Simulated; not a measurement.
# O6La2Co2, PBE: a self-consistent calculation at fixed positions

Program: an electronic-structure code (development build), plane waves with its own PAW datasets. The cell is strained, with displaced atoms. It was generated, and needn't be a real material.

## Input

Lengths are in Å, energies in eV and positions fractional. Keys for the starting density, mixing and convergence are left out.

```yaml
crystal:
  lattice:
    - [2.676196, 2.73264, 3.584673]
    - [5.454563, 0.043744, -0.002373]
    - [-2.631877, 2.674638, -3.573707]
  atoms:
    - { symbol: O, position: [0.688884, 0.277738, 0.736711] }
    - { symbol: O, position: [0.305457, 0.792522, 0.2978] }
    - { symbol: La, position: [0.252924, 0.238368, 0.277821] }
    - { symbol: La, position: [0.73426, 0.715221, 0.739529] }
    - { symbol: O, position: [0.278731, 0.872918, 0.868454] }
    - { symbol: O, position: [0.805503, 0.718714, 0.260314] }
    - { symbol: O, position: [0.75445, 0.23539, 0.20779] }
    - { symbol: O, position: [0.144928, 0.335408, 0.690664] }
    - { symbol: Co, position: [0.47191, 0.519417, 0.012186] }
    - { symbol: Co, position: [0.00848, 0.043954, 0.47728] }
kpoints:
  mp_grid: { grid: [4, 4, 4], shift: [0.0, 0.5, 0.0] }
magnetization:
  spin_polarized: false
scf:
  occupations: { method: fermi_dirac }
  lower_state_search: "off"
hamiltonian:
  pseudopotentials: { kind: paw }
  xc: pbe
basis:
  ecutwfc: 420
```

## Result

- Free energy: -26159.9104 eV per cell, -2615.9910 eV per atom (its zero depends on the PAW datasets)
- Energy extrapolated to zero smearing: -26159.7989 eV per cell
- Valence electrons: 92
- k-points at the start of the run: 32
- Spin: not polarised

Electrons near each atom are the smooth valence density's integral over a sphere (radii in Å: O 0.95, La 1.40, Co 1.39). The spheres may overlap, only waves up to 11 Å⁻¹ are summed, and the values aren't ionic charges.

| Atom | Electrons |
|---|---|
| O 1 | 5.75 |
| O 2 | 5.94 |
| La 3 | 8.68 |
| La 4 | 8.50 |
| O 5 | 5.76 |
| O 6 | 5.65 |
| O 7 | 5.80 |
| O 8 | 5.93 |
| Co 9 | 18.45 |
| Co 10 | 18.49 |

Long-wave Fourier components of the smooth valence density, as its integral over the cell times exp(-iG·r), in electrons:

| h k l | d, Å | Re | Im |
|---|---|---|---|
| 0 1 0 | 4.383 | -0.45 | -3.29 |
| 1 0 0 | 4.324 | -0.08 | -2.44 |
| 0 0 1 | 4.306 | -0.78 | -4.43 |
| 1 1 -1 | 4.295 | 4.41 | 7.81 |
| 1 1 0 | 3.871 | 22.6 | -11.4 |
| 0 1 -1 | 3.808 | -23.0 | 11.3 |
| 1 0 -1 | 3.580 | -24.4 | 0.28 |
| 1 2 -1 | 2.726 | -20.9 | 1.40 |
| 1 0 1 | 2.703 | -24.6 | -1.94 |
| 0 1 1 | 2.644 | -17.7 | 3.23 |
| 1 -1 0 | 2.632 | 18.7 | 3.42 |
| 2 1 -1 | 2.613 | -20.5 | 2.43 |
| 1 1 -2 | 2.586 | 18.6 | -5.31 |
| 1 2 0 | 2.331 | 7.87 | -10.9 |

This state isn't known to be the ground state.
